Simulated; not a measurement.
# Ba2O4Cu2Sb2, PBE: a self-consistent calculation at fixed positions

Program: an electronic-structure code (development build), plane waves with its own PAW datasets. The cell is a known structure type with other elements put in, then strained and with its atoms displaced. It was generated, and needn't be a real material.

## Input

Lengths are in Å, energies in eV and positions fractional. Keys for the starting density, mixing and convergence are left out.

```yaml
crystal:
  lattice:
    - [5.648815, -0.161892, 0.018541]
    - [3.001454, -6.280402, -0.054505]
    - [-0.017479, -0.054977, -5.280029]
  atoms:
    - { symbol: Ba, position: [0.826882, 0.262357, 0.758315] }
    - { symbol: Ba, position: [0.181784, 0.716966, 0.223719] }
    - { symbol: O, position: [0.313343, 0.987498, 0.967026] }
    - { symbol: O, position: [0.746895, 0.977471, 0.526967] }
    - { symbol: O, position: [0.722088, 0.977728, 0.997838] }
    - { symbol: O, position: [0.283508, 0.994922, 0.501049] }
    - { symbol: Cu, position: [0.278115, 0.532823, 0.775224] }
    - { symbol: Cu, position: [0.775972, 0.493549, 0.223394] }
    - { symbol: Sb, position: [0.560875, 0.837544, 0.734158] }
    - { symbol: Sb, position: [0.38154, 0.142739, 0.277912] }
kpoints:
  mp_grid: { grid: [4, 3, 4], shift: [0.0, 0.5, 0.5] }
magnetization:
  spin_polarized: false
scf:
  occupations: { method: fermi_dirac }
  lower_state_search: "off"
hamiltonian:
  pseudopotentials: { kind: paw }
  xc: pbe
basis:
  ecutwfc: 420
```

## Result

- Free energy: -40385.9359 eV per cell, -4038.5936 eV per atom (its zero depends on the PAW datasets)
- Energy extrapolated to zero smearing: -40385.9345 eV per cell
- Valence electrons: 112
- k-points at the start of the run: 24
- Spin: not polarised

Electrons near each atom are the smooth valence density's integral over a sphere (radii in Å: Ba 1.40, O 0.95, Cu 1.40, Sb 1.40). The spheres may overlap, only waves up to 11 Å⁻¹ are summed, and the values aren't ionic charges.

| Atom | Electrons |
|---|---|
| Ba 1 | 7.48 |
| Ba 2 | 7.50 |
| O 3 | 5.87 |
| O 4 | 5.68 |
| O 5 | 5.64 |
| O 6 | 5.96 |
| Cu 7 | 18.39 |
| Cu 8 | 18.31 |
| Sb 9 | 13.99 |
| Sb 10 | 13.54 |

Long-wave Fourier components of the smooth valence density, as its integral over the cell times exp(-iG·r), in electrons:

| h k l | d, Å | Re | Im |
|---|---|---|---|
| 0 1 0 | 6.191 | -0.06 | 5.91 |
| 0 0 1 | 5.279 | 3.80 | 2.48 |
| 1 1 0 | 5.249 | -11.5 | -5.90 |
| 1 0 0 | 5.027 | -18.6 | -3.07 |
| 0 1 1 | 4.059 | -18.3 | 3.75 |
| 0 1 -1 | 3.976 | 4.15 | -0.21 |
| 1 1 1 | 3.726 | -14.2 | 9.89 |
| 1 1 -1 | 3.719 | 19.5 | -8.82 |
| 1 0 -1 | 3.668 | -10.8 | 8.31 |
| 1 0 1 | 3.613 | 12.9 | -6.62 |
| 1 2 0 | 3.426 | -22.2 | 0.41 |
| 1 -1 0 | 3.244 | -14.4 | 1.62 |
| 0 2 0 | 3.095 | 33.2 | -2.81 |
| 1 2 1 | 2.891 | 44.6 | -3.80 |

This state isn't known to be the ground state.
